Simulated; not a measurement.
# CaPd5, PBE: a self-consistent calculation at fixed positions

Program: an electronic-structure code (development build), plane waves with its own PAW datasets. The cell is a slab in vacuum. It was generated, and needn't be a real material.

## Input

Lengths are in Å, energies in eV and positions fractional. Keys for the starting density, mixing and convergence are left out.

```yaml
crystal:
  lattice:
    - [5.143776, 0.0, 0.0]
    - [-2.549099, 6.049892, 0.0]
    - [0.0, 0.0, 15.166409]
  atoms:
    - { symbol: Ca, position: [0.197664, 0.401354, 0.167651] }
    - { symbol: Pd, position: [0.683331, 0.8938, 0.170469] }
    - { symbol: Pd, position: [0.565751, 0.149744, 0.068621] }
    - { symbol: Pd, position: [0.200154, 0.900035, 0.16761] }
    - { symbol: Pd, position: [0.378811, 0.72668, 0.031077] }
    - { symbol: Pd, position: [0.766599, 0.560606, 0.104408] }
kpoints:
  mp_grid: { grid: [4, 3, 1], shift: [0.5, 0.0, 0.0] }
magnetization:
  spin_polarized: false
scf:
  occupations: { method: fermi_dirac }
  lower_state_search: "off"
hamiltonian:
  pseudopotentials: { kind: paw }
  xc: pbe
basis:
  ecutwfc: 420
```

## Result

- Free energy: -36677.6276 eV per cell, -6112.9379 eV per atom (its zero depends on the PAW datasets)
- Energy extrapolated to zero smearing: -36677.4895 eV per cell
- Valence electrons: 100
- k-points at the start of the run: 6
- Spin: not polarised

Electrons near each atom are the smooth valence density's integral over a sphere (radii in Å: Ca 1.40, Pd 1.40). The spheres may overlap, only waves up to 11 Å⁻¹ are summed, and the values aren't ionic charges.

| Atom | Electrons |
|---|---|
| Ca 1 | 8.41 |
| Pd 2 | 17.34 |
| Pd 3 | 17.28 |
| Pd 4 | 17.33 |
| Pd 5 | 17.15 |
| Pd 6 | 17.26 |

Long-wave Fourier components of the smooth valence density, as its integral over the cell times exp(-iG·r), in electrons:

| h k l | d, Å | Re | Im |
|---|---|---|---|
| 0 0 1 | 15.166 | 69.4 | -60.8 |
| 0 0 2 | 7.583 | 8.61 | -71.4 |
| 0 1 0 | 6.050 | 11.2 | 23.5 |
| 0 1 1 | 5.619 | 17.5 | 4.46 |
| 0 1 -1 | 5.619 | -10.4 | 26.1 |
| 0 0 3 | 5.056 | -27.5 | -36.0 |
| 1 0 0 | 4.740 | -22.1 | 3.08 |
| 0 1 2 | 4.729 | 4.15 | -7.45 |
| 0 1 -2 | 4.729 | -22.8 | 7.31 |
| 1 -1 0 | 4.727 | -16.2 | -2.44 |
| 1 0 1 | 4.524 | -17.7 | 9.25 |
| 1 0 -1 | 4.524 | -24.0 | -3.03 |
| 1 -1 1 | 4.513 | -19.1 | 0.76 |
| 1 -1 -1 | 4.513 | -13.0 | -6.34 |

This state isn't known to be the ground state.
